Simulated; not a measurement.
# Sn2Rb4Au7, PBE: a self-consistent calculation at fixed positions

Program: an electronic-structure code (development build), plane waves with its own PAW datasets. The cell matches entry 7209423 of the Crystallography Open Database, at 1.010 times its volume per atom.

## Input

Lengths are in Å, energies in eV and positions fractional. Keys for the starting density, mixing and convergence are left out.

```yaml
crystal:
  lattice:
    - [6.823648, 0.0, 0.0]
    - [-3.411824, 5.909454, 0.0]
    - [-3.411824, 1.969818, 9.728961]
  atoms:
    - { symbol: Sn, position: [0.4507, 0.5493, 0.3521] }
    - { symbol: Sn, position: [0.5493, 0.4507, 0.6479] }
    - { symbol: Rb, position: [0.8122, 0.1878, 0.4366] }
    - { symbol: Rb, position: [0.1878, 0.8122, 0.5634] }
    - { symbol: Au, position: [0.0, 0.0, 0.0] }
    - { symbol: Au, position: [0.7867, 0.2133, 0.7688] }
    - { symbol: Au, position: [0.7867, 0.8046, 0.7688] }
    - { symbol: Au, position: [0.1954, 0.2133, 0.7688] }
    - { symbol: Au, position: [0.2133, 0.7867, 0.2312] }
    - { symbol: Au, position: [0.8046, 0.7867, 0.2312] }
    - { symbol: Au, position: [0.2133, 0.1954, 0.2312] }
    - { symbol: Rb, position: [0.6848, 0.3152, 0.0544] }
    - { symbol: Rb, position: [0.3152, 0.6848, 0.9456] }
kpoints:
  mp_grid: { grid: [3, 3, 2], shift: [0.5, 0.5, 0.5] }
magnetization:
  spin_polarized: false
scf:
  occupations: { method: fermi_dirac }
  lower_state_search: "off"
hamiltonian:
  pseudopotentials: { kind: paw }
  xc: pbe
basis:
  ecutwfc: 420
```

## Result

- Free energy: -117167.6559 eV per cell, -9012.8966 eV per atom (its zero depends on the PAW datasets)
- Energy extrapolated to zero smearing: -117167.5925 eV per cell
- Valence electrons: 197
- k-points at the start of the run: 6
- Spin: not polarised

Electrons near each atom are the smooth valence density's integral over a sphere (radii in Å: Sn 1.40, Rb 1.40, Au 1.40). The spheres may overlap, only waves up to 11 Å⁻¹ are summed, and the values aren't ionic charges.

| Atom | Electrons |
|---|---|
| Sn 1 | 12.41 |
| Sn 2 | 12.41 |
| Rb 3 | 7.45 |
| Rb 4 | 7.45 |
| Au 5 | 17.87 |
| Au 6 | 17.88 |
| Au 7 | 17.88 |
| Au 8 | 17.88 |
| Au 9 | 17.88 |
| Au 10 | 17.88 |
| Au 11 | 17.88 |
| Rb 12 | 7.45 |
| Rb 13 | 7.45 |

Long-wave Fourier components of the smooth valence density, as its integral over the cell times exp(-iG·r), in electrons:

| h k l | d, Å | Re | Im |
|---|---|---|---|
| 0 0 1 | 9.729 | 15.5 | 0.00 |
| 1 0 0 | 5.792 | 20.0 | 0.00 |
| 1 -1 -1 | 5.792 | 20.0 | 0.00 |
| 0 1 0 | 5.792 | 20.0 | 0.00 |
| 1 0 -1 | 5.477 | 52.0 | 0.00 |
| 1 -1 0 | 5.477 | 52.1 | 0.00 |
| 0 1 1 | 5.477 | 52.0 | 0.00 |
| 0 0 2 | 4.864 | -63.4 | 0.00 |
| 1 0 1 | 4.592 | -6.18 | 0.00 |
| 1 -1 -2 | 4.592 | -6.19 | 0.00 |
| 0 1 -1 | 4.592 | -6.18 | 0.00 |
| 1 0 -2 | 4.153 | -1.04 | 0.00 |
| 1 -1 1 | 4.153 | -1.04 | 0.00 |
| 0 1 2 | 4.153 | -1.04 | 0.00 |

This state isn't known to be the ground state.
